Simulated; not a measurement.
# F6CaPb, a composed functional: a self-consistent calculation at fixed positions

Program: an electronic-structure code (development build), plane waves with its own PAW datasets. The cell is strained, with displaced atoms. It was generated, and needn't be a real material.

## Input

Lengths are in Å, energies in eV and positions fractional. Keys for the starting density, mixing and convergence are left out.

```yaml
crystal:
  lattice:
    - [0.088055, 4.141233, 4.270148]
    - [4.311135, 0.015438, 4.342765]
    - [4.301229, 4.203944, 0.025344]
  atoms:
    - { symbol: F, position: [0.750432, 0.252939, 0.260652] }
    - { symbol: F, position: [0.229666, 0.750701, 0.256329] }
    - { symbol: F, position: [0.268285, 0.749567, 0.730549] }
    - { symbol: F, position: [0.753936, 0.249791, 0.754998] }
    - { symbol: F, position: [0.252685, 0.232437, 0.766916] }
    - { symbol: F, position: [0.747828, 0.751546, 0.237254] }
    - { symbol: Ca, position: [0.500702, 0.507163, 0.493419] }
    - { symbol: Pb, position: [0.989118, 0.005296, 0.019921] }
kpoints:
  mp_grid: { grid: [4, 4, 4], shift: [0.0, 0.0, 0.0] }
magnetization:
  spin_polarized: false
scf:
  occupations: { method: tetrahedron }
  lower_state_search: "off"
hamiltonian:
  pseudopotentials: { kind: paw }
  xc: { exchange: r2scan, correlation: pbe }
basis:
  ecutwfc: 500
```

## Result

- Free energy: -18604.6436 eV per cell, -2325.5804 eV per atom (its zero depends on the PAW datasets)
- Valence electrons: 66
- k-points at the start of the run: 36
- Spin: not polarised

Electrons near each atom are the smooth valence density's integral over a sphere (radii in Å: F 0.96, Ca 1.40, Pb 1.40). The spheres may overlap, only waves up to 11 Å⁻¹ are summed, and the values aren't ionic charges.

| Atom | Electrons |
|---|---|
| F 1 | 6.77 |
| F 2 | 6.79 |
| F 3 | 6.74 |
| F 4 | 6.75 |
| F 5 | 6.74 |
| F 6 | 6.75 |
| Ca 7 | 8.92 |
| Pb 8 | 12.00 |

Long-wave Fourier components of the smooth valence density, as its integral over the cell times exp(-iG·r), in electrons:

| h k l | d, Å | Re | Im |
|---|---|---|---|
| 1 1 1 | 4.944 | 2.33 | -0.77 |
| 0 1 0 | 4.919 | 3.43 | 0.06 |
| 0 0 1 | 4.907 | 2.59 | -1.55 |
| 1 0 0 | 4.809 | 2.74 | 0.78 |
| 1 1 0 | 4.293 | 29.2 | -0.86 |
| 0 1 1 | 4.261 | 29.1 | -1.77 |
| 1 0 1 | 4.164 | 28.9 | -1.05 |
| 1 2 1 | 3.059 | 1.96 | -1.53 |
| 1 1 2 | 3.006 | 1.77 | -0.79 |
| 0 1 -1 | 3.006 | 2.03 | -1.29 |
| 1 0 -1 | 2.990 | 1.87 | 2.94 |
| 2 1 1 | 2.972 | 2.04 | -2.40 |
| 1 -1 0 | 2.950 | 1.85 | 0.39 |
| 1 2 0 | 2.600 | -0.01 | 0.31 |

This state isn't known to be the ground state.
